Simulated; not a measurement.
# Ir4Ce2, a composed functional: a self-consistent calculation at fixed positions

Program: an electronic-structure code (development build), plane waves with its own PAW datasets. The cell is a known structure type with other elements put in, at an estimated volume. It was generated, and needn't be a real material.

## Input

Lengths are in Å, energies in eV and positions fractional. Keys for the starting density, mixing and convergence are left out.

```yaml
crystal:
  lattice:
    - [0.0, 3.875152, 3.875152]
    - [3.875152, 0.0, 3.875152]
    - [3.875152, 3.875152, 0.0]
  atoms:
    - { symbol: Ir, position: [0.625, 0.625, 0.625] }
    - { symbol: Ir, position: [0.125, 0.625, 0.625] }
    - { symbol: Ir, position: [0.625, 0.625, 0.125] }
    - { symbol: Ir, position: [0.625, 0.125, 0.625] }
    - { symbol: Ce, position: [0.0, 0.0, 0.0] }
    - { symbol: Ce, position: [0.25, 0.25, 0.25] }
kpoints:
  mp_grid: { grid: [2, 2, 2], shift: [0, 0, 0] }
magnetization:
  spin_polarized: false
scf:
  occupations: { method: fermi_dirac }
hamiltonian:
  pseudopotentials: { kind: paw }
  xc:
    exchange: pbe
    correlation: pbe
    exx: { coeff: 0.347, omega: 0.25 }
basis:
  ecutwfc: 420
```

## Result

The hybrid ran on the mesh above. Its free energy and density were then corrected to a 4×4×4 mesh, by adding the change that a PBE run showed between the two meshes.

- Free energy: -60914.4077 eV per cell, -10152.4013 eV per atom (its zero depends on the PAW datasets)
- Valence electrons: 92
- k-points at the start of the run: 3
- Spin: not polarised

Electrons near each atom are the smooth valence density's integral over a sphere (radii in Å: Ir 1.40, Ce 1.40). The spheres may overlap, only waves up to 11 Å⁻¹ are summed, and the values aren't ionic charges.

| Atom | Electrons |
|---|---|
| Ir 1 | 16.04 |
| Ir 2 | 16.04 |
| Ir 3 | 16.04 |
| Ir 4 | 16.04 |
| Ce 5 | 9.21 |
| Ce 6 | 9.21 |

Long-wave Fourier components of the smooth valence density, as its integral over the cell times exp(-iG·r), in electrons:

| h k l | d, Å | Re | Im |
|---|---|---|---|
| 0 0 1 | 4.475 | -11.4 | 11.4 |
| 0 1 0 | 4.475 | -11.4 | 11.4 |
| 1 0 0 | 4.475 | -11.4 | 11.4 |
| 1 1 1 | 4.475 | -11.4 | -11.4 |
| 0 1 -1 | 2.740 | 7.15 | 0.00 |
| 1 0 -1 | 2.740 | 7.15 | 0.00 |
| 1 1 2 | 2.740 | 7.15 | 0.00 |
| 1 2 1 | 2.740 | 7.15 | 0.00 |
| 1 -1 0 | 2.740 | 7.15 | 0.00 |
| 2 1 1 | 2.740 | 7.15 | 0.00 |
| 0 1 2 | 2.337 | 12.9 | 12.9 |
| 0 2 1 | 2.337 | 12.9 | 12.9 |
| 1 0 2 | 2.337 | 12.9 | 12.9 |
| 1 1 -1 | 2.337 | 12.9 | -12.9 |

This state isn't known to be the ground state.
